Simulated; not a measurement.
# TiRb2Cl6, a composed functional: a self-consistent calculation at fixed positions

Program: an electronic-structure code (development build), plane waves with its own PAW datasets. The cell is a slab in vacuum. It was generated, and needn't be a real material.

## Input

Lengths are in Å, energies in eV and positions fractional. Keys for the starting density, mixing and convergence are left out.

```yaml
crystal:
  lattice:
    - [6.962217, 0.0, 0.0]
    - [3.485188, 6.101676, 0.0]
    - [0.0, 0.0, 19.99331919]
  atoms:
    - { symbol: Ti, position: [0.155642, 0.15974, 0.4950022] }
    - { symbol: Rb, position: [0.483622, 0.49662, 0.56629987] }
    - { symbol: Rb, position: [0.837047, 0.852123, 0.43692503] }
    - { symbol: Cl, position: [0.013327, 0.494817, 0.57485799] }
    - { symbol: Cl, position: [0.47481, 0.022042, 0.56862447] }
    - { symbol: Cl, position: [0.301363, 0.865043, 0.42581021] }
    - { symbol: Cl, position: [0.844113, 0.336985, 0.43579086] }
    - { symbol: Cl, position: [0.304808, 0.331447, 0.42514202] }
    - { symbol: Cl, position: [0.00509, 0.032391, 0.5673848] }
kpoints:
  mp_grid: { grid: [3, 3, 1], shift: [0.5, 0.0, 0.0] }
magnetization:
  spin_polarized: true
scf:
  occupations: { method: fermi_dirac, width: 0.0181 }
hamiltonian:
  pseudopotentials: { kind: paw }
  xc:
    exchange: { pbe: { weight: 1.0, kappa: 1.268, mu: 0.201 } }
    correlation: { pbe: { weight: 1.0, beta: 0.0809 } }
efield:
  axis: 3
  dipole_correction: true
basis:
  ecutwfc: 420
```

## Result

- Free energy: -15483.2965 eV per cell, -1720.3663 eV per atom (its zero depends on the PAW datasets)
- Energy extrapolated to zero smearing: -15483.2965 eV per cell
- Valence electrons: 72
- k-points at the start of the run: 5
- Spin: collinear, with every site's spin moment under 0.01 μB

Electrons near each atom are the smooth valence density's integral over a sphere (radii in Å: Ti 1.40, Rb 1.40, Cl 1.28). The spheres may overlap, only waves up to 11 Å⁻¹ are summed, and the values aren't ionic charges.

| Atom | Electrons |
|---|---|
| Ti 1 | 11.14 |
| Rb 2 | 7.45 |
| Rb 3 | 7.45 |
| Cl 4 | 6.20 |
| Cl 5 | 6.22 |
| Cl 6 | 6.26 |
| Cl 7 | 6.28 |
| Cl 8 | 6.24 |
| Cl 9 | 6.28 |

Long-wave Fourier components of the smooth valence density, as its integral over the cell times exp(-iG·r), in electrons:

| h k l | d, Å | Re | Im |
|---|---|---|---|
| 0 0 1 | 19.993 | -65.3 | -0.27 |
| 0 0 2 | 9.997 | 47.5 | 0.53 |
| 0 0 3 | 6.664 | -24.2 | -0.77 |
| 0 1 0 | 6.102 | 6.29 | -11.3 |
| 1 1 0 | 6.049 | -4.48 | -9.16 |
| 1 0 0 | 6.045 | 7.83 | -11.2 |
| 0 1 1 | 5.836 | -5.75 | 9.14 |
| 0 1 -1 | 5.836 | -6.69 | 12.4 |
| 1 1 1 | 5.790 | 4.11 | 9.45 |
| 1 1 -1 | 5.790 | 4.24 | 8.57 |
| 1 0 1 | 5.787 | -7.71 | 9.27 |
| 1 0 -1 | 5.787 | -7.37 | 11.6 |
| 0 1 2 | 5.208 | 5.19 | -6.71 |
| 0 1 -2 | 5.208 | 6.81 | -12.4 |

This state isn't known to be the ground state.
